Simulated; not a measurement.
# TiNaS2, PBE: a self-consistent calculation at fixed positions

Program: an electronic-structure code (development build), plane waves with its own PAW datasets. The cell matches entry 1538532 of the Crystallography Open Database, at 0.977 times its volume per atom.

## Input

Lengths are in Å, energies in eV and positions fractional. Keys for the starting density, mixing and convergence are left out.

```yaml
crystal:
  lattice:
    - [1.721214, 2.981227, 0.0]
    - [-1.721214, 2.981227, 0.0]
    - [-1.721214, 0.993739, 6.807452]
  atoms:
    - { symbol: Ti, position: [0.0, 0.0, 0.0] }
    - { symbol: Na, position: [0.5, 0.0, 0.5] }
    - { symbol: S, position: [0.274, 0.452, 0.822] }
    - { symbol: S, position: [0.726, 0.548, 0.178] }
kpoints:
  mp_grid: { grid: [6, 6, 3], shift: [0.0, 0.0, 0.5] }
magnetization:
  spin_polarized: false
scf:
  occupations: { method: fermi_dirac }
  lower_state_search: "off"
hamiltonian:
  pseudopotentials: { kind: paw }
  xc: pbe
basis:
  ecutwfc: 420
```

## Result

- Free energy: -5794.8230 eV per cell, -1448.7057 eV per atom (its zero depends on the PAW datasets)
- Energy extrapolated to zero smearing: -5794.7800 eV per cell
- Valence electrons: 33
- k-points at the start of the run: 34
- Spin: not polarised

Electrons near each atom are the smooth valence density's integral over a sphere (radii in Å: Ti 1.40, Na 1.40, S 1.32). The spheres may overlap, only waves up to 11 Å⁻¹ are summed, and the values aren't ionic charges.

| Atom | Electrons |
|---|---|
| Ti 1 | 11.54 |
| Na 2 | 8.26 |
| S 3 | 5.62 |
| S 4 | 5.62 |

Long-wave Fourier components of the smooth valence density, as its integral over the cell times exp(-iG·r), in electrons:

| h k l | d, Å | Re | Im |
|---|---|---|---|
| 0 0 1 | 6.808 | 6.95 | 0.00 |
| 0 0 2 | 3.404 | 10.8 | 0.00 |
| 0 1 1 | 2.950 | -0.16 | 0.00 |
| 1 0 0 | 2.950 | -0.16 | 0.00 |
| 1 1 0 | 2.950 | -0.16 | 0.00 |
| 0 1 0 | 2.862 | 8.85 | 0.00 |
| 1 0 -1 | 2.862 | 8.85 | 0.00 |
| 1 1 1 | 2.862 | 8.85 | 0.00 |
| 0 1 2 | 2.575 | 15.8 | 0.00 |
| 1 0 1 | 2.575 | 15.8 | 0.00 |
| 1 1 -1 | 2.575 | 15.8 | 0.00 |
| 0 1 -1 | 2.408 | -2.27 | 0.00 |
| 1 1 2 | 2.408 | -2.27 | 0.00 |
| 1 0 -2 | 2.408 | -2.27 | 0.00 |

This state isn't known to be the ground state.
